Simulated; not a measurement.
# Ru4Hf2, PBE: a self-consistent calculation at fixed positions

Program: an electronic-structure code (development build), plane waves with its own PAW datasets. The cell is a known structure type with other elements put in, then strained and with its atoms displaced. It was generated, and needn't be a real material.

## Input

Lengths are in Å, energies in eV and positions fractional. Keys for the starting density, mixing and convergence are left out.

```yaml
crystal:
  lattice:
    - [0.036321, 3.830842, 3.593647]
    - [3.667221, 0.042284, 3.587684]
    - [3.592404, 3.750062, 0.117101]
  atoms:
    - { symbol: Ru, position: [0.62017, 0.628646, 0.619724] }
    - { symbol: Ru, position: [0.113656, 0.63177, 0.629234] }
    - { symbol: Ru, position: [0.622401, 0.6121, 0.133138] }
    - { symbol: Ru, position: [0.62452, 0.123468, 0.623493] }
    - { symbol: Hf, position: [0.994699, 9.4e-05, 0.988467] }
    - { symbol: Hf, position: [0.251622, 0.26017, 0.24194] }
kpoints:
  mp_grid: { grid: [4, 4, 5], shift: [0.5, 0.0, 0.0] }
magnetization:
  spin_polarized: false
scf:
  occupations: { method: gaussian, width: 0.1851 }
  lower_state_search: "off"
hamiltonian:
  pseudopotentials: { kind: paw }
  xc: pbe
basis:
  ecutwfc: 420
```

## Result

- Free energy: -54959.3639 eV per cell, -9159.8940 eV per atom (its zero depends on the PAW datasets)
- Energy extrapolated to zero smearing: -54959.3055 eV per cell
- Valence electrons: 116
- k-points at the start of the run: 40
- Spin: not polarised

Electrons near each atom are the smooth valence density's integral over a sphere (radii in Å: Ru 1.40, Hf 1.40). The spheres may overlap, only waves up to 11 Å⁻¹ are summed, and the values aren't ionic charges.

| Atom | Electrons |
|---|---|
| Ru 1 | 15.48 |
| Ru 2 | 15.50 |
| Ru 3 | 15.54 |
| Ru 4 | 15.49 |
| Hf 5 | 24.00 |
| Hf 6 | 24.00 |

Long-wave Fourier components of the smooth valence density, as its integral over the cell times exp(-iG·r), in electrons:

| h k l | d, Å | Re | Im |
|---|---|---|---|
| 1 1 1 | 4.273 | 4.10 | 5.40 |
| 1 0 0 | 4.211 | 3.40 | -2.57 |
| 0 1 0 | 4.207 | 2.12 | -3.53 |
| 0 0 1 | 4.090 | 3.88 | -2.51 |
| 1 0 1 | 3.768 | 0.67 | 1.27 |
| 0 1 1 | 3.610 | -1.26 | 1.64 |
| 1 1 0 | 3.529 | 0.74 | 2.10 |
| 1 -1 0 | 2.621 | 31.4 | 0.37 |
| 2 1 1 | 2.620 | 31.2 | 1.16 |
| 1 1 2 | 2.592 | 30.9 | 2.67 |
| 1 2 1 | 2.564 | 30.6 | 0.57 |
| 0 1 -1 | 2.533 | 30.4 | -4.53 |
| 1 0 -1 | 2.485 | 30.0 | -2.91 |
| 2 0 1 | 2.271 | 22.0 | 26.9 |

This state isn't known to be the ground state.
